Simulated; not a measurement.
# GeBaPt3, LDA: a self-consistent calculation at fixed positions

Program: an electronic-structure code (development build), plane waves with its own PAW datasets. The cell is a known structure type with other elements put in, at an estimated volume. It was generated, and needn't be a real material.

## Input

Lengths are in Å, energies in eV and positions fractional. Keys for the starting density, mixing and convergence are left out.

```yaml
crystal:
  lattice:
    - [4.306555, 0.0, 0.0]
    - [0.0, 4.306555, 0.0]
    - [0.0, 0.0, 4.306555]
  atoms:
    - { symbol: Ge, position: [0.0, 0.0, 0.0] }
    - { symbol: Ba, position: [0.5, 0.5, 0.5] }
    - { symbol: Pt, position: [0.5, 0.0, 0.0] }
    - { symbol: Pt, position: [0.0, 0.5, 0.0] }
    - { symbol: Pt, position: [0.0, 0.0, 0.5] }
kpoints:
  mp_grid: { grid: [4, 4, 4], shift: [0.5, 0.5, 0.5] }
magnetization:
  spin_polarized: false
scf:
  occupations: { method: fermi_dirac }
  lower_state_search: "off"
hamiltonian:
  pseudopotentials: { kind: paw }
  xc: lda
basis:
  ecutwfc: 420
```

## Result

- Free energy: -46727.4455 eV per cell, -9345.4891 eV per atom (its zero depends on the PAW datasets)
- Energy extrapolated to zero smearing: -46727.3918 eV per cell
- Valence electrons: 78
- k-points at the start of the run: 4
- Spin: not polarised

Electrons near each atom are the smooth valence density's integral over a sphere (radii in Å: Ge 1.40, Ba 1.40, Pt 1.40). The spheres may overlap, only waves up to 11 Å⁻¹ are summed, and the values aren't ionic charges.

| Atom | Electrons |
|---|---|
| Ge 1 | 15.86 |
| Ba 2 | 7.76 |
| Pt 3 | 17.63 |
| Pt 4 | 17.63 |
| Pt 5 | 17.63 |

Long-wave Fourier components of the smooth valence density, as its integral over the cell times exp(-iG·r), in electrons:

| h k l | d, Å | Re | Im |
|---|---|---|---|
| 0 0 1 | 4.307 | 19.6 | 0.00 |
| 0 1 0 | 4.307 | 19.6 | 0.00 |
| 1 0 0 | 4.307 | 19.6 | 0.00 |
| 0 1 1 | 3.045 | 2.22 | 0.00 |
| 0 1 -1 | 3.045 | 2.22 | 0.00 |
| 1 0 1 | 3.045 | 2.22 | 0.00 |
| 1 0 -1 | 3.045 | 2.22 | 0.00 |
| 1 1 0 | 3.045 | 2.22 | 0.00 |
| 1 -1 0 | 3.045 | 2.22 | 0.00 |
| 1 1 1 | 2.486 | -20.2 | 0.00 |
| 1 1 -1 | 2.486 | -20.2 | 0.00 |
| 1 -1 1 | 2.486 | -20.2 | 0.00 |
| 1 -1 -1 | 2.486 | -20.2 | 0.00 |
| 0 0 2 | 2.153 | 30.8 | 0.00 |

This state isn't known to be the ground state.
